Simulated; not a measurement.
# TmCu5, PBE +U: a self-consistent calculation at fixed positions

Program: an electronic-structure code (development build), plane waves with its own PAW datasets. The cell is strained, with displaced atoms. It was generated, and needn't be a real material.

## Input

Lengths are in Å, energies in eV and positions fractional. Keys for the starting density, mixing and convergence are left out.

```yaml
crystal:
  lattice:
    - [-0.078157, 3.263514, 3.353567]
    - [3.324146, -0.049426, 3.324836]
    - [3.29318, 3.203816, -0.018459]
  atoms:
    - { symbol: Tm, position: [0.9618, 0.000406, 0.036341], spin: 2.0 }
    - { symbol: Cu, position: [0.606539, 0.593694, 0.667189], spin: 1.0 }
    - { symbol: Cu, position: [0.129527, 0.595948, 0.622234], spin: 1.0 }
    - { symbol: Cu, position: [0.617676, 0.641798, 0.118099], spin: 1.0 }
    - { symbol: Cu, position: [0.63533, 0.124214, 0.624761], spin: 1.0 }
    - { symbol: Cu, position: [0.251651, 0.252629, 0.246334], spin: 1.0 }
kpoints:
  mp_grid: { grid: [5, 5, 5], shift: [0.0, 0.5, 0.0] }
magnetization:
  spin_polarized: true
scf:
  occupations: { method: methfessel_paxton, width: 0.0102 }
hamiltonian:
  pseudopotentials: { kind: paw }
  xc: pbe
  hubbard:
    projectors: all-electron-ortho-atomic
    sites: [{ species: Cu, l: d, u_eff: 1.37 }]
basis:
  ecutwfc: 420
```

## Result

- Free energy: -46035.8504 eV per cell, -7672.6417 eV per atom (its zero depends on the PAW datasets)
- Energy extrapolated to zero smearing: -46035.8503 eV per cell
- Valence electrons: 118
- k-points at the start of the run: 63
- Spin: collinear
- Total spin moment of the cell: about 1.4 μB

Electrons near each atom are the smooth valence density's integral over a sphere (radii in Å: Tm 1.40, Cu 1.40). The spheres may overlap, only waves up to 11 Å⁻¹ are summed, and the values aren't ionic charges. The spin moments are the program's own, from other spheres that don't overlap.

| Atom | Electrons | Spin moment, μB |
|---|---|---|
| Tm 1 | 21.24 | 1.45 |
| Cu 2 | 19.21 | -0.01 |
| Cu 3 | 19.09 | -0.01 |
| Cu 4 | 19.19 | -0.01 |
| Cu 5 | 19.17 | -0.01 |
| Cu 6 | 18.66 | -0.01 |

Long-wave Fourier components of the smooth valence density, as its integral over the cell times exp(-iG·r), in electrons:

| h k l | d, Å | Re | Im |
|---|---|---|---|
| 1 0 0 | 3.895 | -6.80 | 9.40 |
| 0 1 0 | 3.851 | -7.63 | 3.09 |
| 0 0 1 | 3.801 | -1.28 | 5.44 |
| 1 1 1 | 3.774 | -4.04 | -6.80 |
| 1 1 0 | 3.348 | 3.34 | 4.92 |
| 0 1 1 | 3.346 | 3.84 | -3.63 |
| 1 0 1 | 3.257 | -3.06 | 0.14 |
| 1 0 -1 | 2.384 | 23.9 | 10.1 |
| 1 -1 0 | 2.373 | 26.0 | 7.77 |
| 1 2 1 | 2.350 | 25.6 | 0.30 |
| 2 1 1 | 2.338 | 25.8 | -1.98 |
| 0 1 -1 | 2.331 | 24.2 | 12.0 |
| 1 1 2 | 2.296 | 25.4 | 1.41 |
| 1 -1 -1 | 2.040 | 29.9 | 30.0 |

This state isn't known to be the ground state. An open f shell has many self-consistent states, and a run often ends in a higher one.
